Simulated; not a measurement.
# Ga2Sc3S8Ca, a composed functional: a self-consistent calculation at fixed positions

Program: an electronic-structure code (development build), plane waves with its own PAW datasets. The cell is a known structure type with other elements put in, at an estimated volume. It was generated, and needn't be a real material.

## Input

Lengths are in Å, energies in eV and positions fractional. Keys for the starting density, mixing and convergence are left out.

```yaml
crystal:
  lattice:
    - [3.805995, 6.592177, 0.0]
    - [-3.805995, 6.592177, 0.0]
    - [0.0, 0.0, 6.096814]
  atoms:
    - { symbol: Ga, position: [0.66667, 0.66666, 0.39747] }
    - { symbol: Ga, position: [0.33333, 0.33334, 0.60253] }
    - { symbol: Sc, position: [0.5, 0.5, 0.0] }
    - { symbol: Sc, position: [0.0, 0.5, 0.0] }
    - { symbol: Sc, position: [0.5, 0.0, 0.0] }
    - { symbol: S, position: [0.66667, 0.66666, 0.76784] }
    - { symbol: S, position: [0.33333, 0.33334, 0.23216] }
    - { symbol: S, position: [0.3558, 0.8221, 0.23651] }
    - { symbol: S, position: [0.8221, 0.3558, 0.23651] }
    - { symbol: S, position: [0.8221, 0.8221, 0.23651] }
    - { symbol: S, position: [0.1779, 0.1779, 0.76349] }
    - { symbol: S, position: [0.1779, 0.6442, 0.76349] }
    - { symbol: S, position: [0.6442, 0.1779, 0.76349] }
    - { symbol: Ca, position: [0.0, 0.0, 0.5] }
kpoints:
  mp_grid: { grid: [3, 3, 3], shift: [0.0, 0.0, 0.0] }
magnetization:
  spin_polarized: false
scf:
  occupations: { method: cold, width: 0.0116 }
  lower_state_search: "off"
hamiltonian:
  pseudopotentials: { kind: paw }
  xc: { exchange: slater, correlation: lyp }
basis:
  ecutwfc: 420
```

## Result

- Free energy: -22154.2986 eV per cell, -1582.4499 eV per atom (its zero depends on the PAW datasets)
- Energy extrapolated to zero smearing: -22154.2985 eV per cell
- Valence electrons: 117
- k-points at the start of the run: 7
- Spin: not polarised

Electrons near each atom are the smooth valence density's integral over a sphere (radii in Å: Ga 1.40, Sc 1.40, S 1.32, Ca 1.40). The spheres may overlap, only waves up to 11 Å⁻¹ are summed, and the values aren't ionic charges.

| Atom | Electrons |
|---|---|
| Ga 1 | 12.45 |
| Ga 2 | 12.45 |
| Sc 3 | 9.65 |
| Sc 4 | 9.65 |
| Sc 5 | 9.65 |
| S 6 | 5.39 |
| S 7 | 5.39 |
| S 8 | 5.38 |
| S 9 | 5.38 |
| S 10 | 5.38 |
| S 11 | 5.38 |
| S 12 | 5.38 |
| S 13 | 5.38 |
| Ca 14 | 8.43 |

Long-wave Fourier components of the smooth valence density, as its integral over the cell times exp(-iG·r), in electrons:

| h k l | d, Å | Re | Im |
|---|---|---|---|
| 1 0 0 | 6.592 | -15.2 | 0.00 |
| 0 1 0 | 6.592 | -15.2 | 0.00 |
| 1 1 0 | 6.592 | -15.2 | 0.00 |
| 0 0 1 | 6.097 | 4.59 | 0.00 |
| 0 1 1 | 4.476 | 5.17 | 0.00 |
| 0 1 -1 | 4.476 | -19.6 | 0.00 |
| 1 0 1 | 4.476 | 5.17 | 0.00 |
| 1 0 -1 | 4.476 | -19.6 | 0.00 |
| 1 1 1 | 4.476 | -19.6 | 0.00 |
| 1 1 -1 | 4.476 | 5.17 | 0.00 |
| 1 -1 0 | 3.806 | 19.5 | 0.00 |
| 2 1 0 | 3.806 | 19.5 | 0.00 |
| 1 2 0 | 3.806 | 19.5 | 0.00 |
| 2 0 0 | 3.296 | 4.74 | 0.00 |

This state isn't known to be the ground state.
